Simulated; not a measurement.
# C2Zn2Sb4, PBE: a self-consistent calculation at fixed positions

Program: an electronic-structure code (development build), plane waves with its own PAW datasets. The cell is a known structure type with other elements put in, then strained and with its atoms displaced. It was generated, and needn't be a real material.

## Input

Lengths are in Å, energies in eV and positions fractional. Keys for the starting density, mixing and convergence are left out.

```yaml
crystal:
  lattice:
    - [-0.021988, 5.821754, 0.004853]
    - [5.808964, -0.021988, -0.012435]
    - [2.905741, 2.895102, -5.728919]
  atoms:
    - { symbol: C, position: [0.568729, 0.502614, 0.994975] }
    - { symbol: C, position: [0.243893, 0.712232, 0.53632] }
    - { symbol: Zn, position: [0.032515, 0.00052, 0.005913] }
    - { symbol: Zn, position: [0.821943, 0.247881, 0.486883] }
    - { symbol: Sb, position: [0.350013, 0.389261, 0.751845] }
    - { symbol: Sb, position: [0.64222, 0.142885, 0.263789] }
    - { symbol: Sb, position: [0.906385, 0.874427, 0.775948] }
    - { symbol: Sb, position: [0.12815, 0.647058, 0.248884] }
kpoints:
  mp_grid: { grid: [4, 4, 3], shift: [0.5, 0.0, 0.5] }
magnetization:
  spin_polarized: false
scf:
  occupations: { method: fermi_dirac, width: 0.069 }
  lower_state_search: "off"
hamiltonian:
  pseudopotentials: { kind: paw }
  xc: pbe
basis:
  ecutwfc: 420
```

## Result

- Free energy: -33069.1284 eV per cell, -4133.6411 eV per atom (its zero depends on the PAW datasets)
- Energy extrapolated to zero smearing: -33069.1148 eV per cell
- Valence electrons: 92
- k-points at the start of the run: 24
- Spin: not polarised

Electrons near each atom are the smooth valence density's integral over a sphere (radii in Å: C 1.06, Zn 1.40, Sb 1.40). The spheres may overlap, only waves up to 11 Å⁻¹ are summed, and the values aren't ionic charges.

| Atom | Electrons |
|---|---|
| C 1 | 3.27 |
| C 2 | 3.38 |
| Zn 3 | 11.91 |
| Zn 4 | 11.59 |
| Sb 5 | 13.14 |
| Sb 6 | 13.06 |
| Sb 7 | 13.16 |
| Sb 8 | 13.16 |

Long-wave Fourier components of the smooth valence density, as its integral over the cell times exp(-iG·r), in electrons:

| h k l | d, Å | Re | Im |
|---|---|---|---|
| 0 0 1 | 5.725 | 1.30 | -0.53 |
| 1 0 0 | 5.193 | 15.6 | 2.98 |
| 0 1 1 | 5.189 | 6.26 | 7.68 |
| 1 0 1 | 5.186 | 10.0 | -5.59 |
| 0 1 0 | 5.171 | 5.94 | -6.14 |
| 1 -1 0 | 4.128 | 0.17 | 0.95 |
| 1 1 1 | 4.096 | 0.17 | -2.04 |
| 1 -1 -1 | 3.355 | 25.4 | -45.2 |
| 1 -1 1 | 3.341 | 22.6 | 30.0 |
| 1 1 2 | 3.334 | 12.8 | -42.5 |
| 1 1 0 | 3.329 | 26.5 | 31.7 |
| 0 1 2 | 3.196 | 8.64 | -4.56 |
| 1 0 -1 | 3.194 | 0.17 | -7.02 |
| 1 0 2 | 3.189 | 2.23 | 8.02 |

This state isn't known to be the ground state.
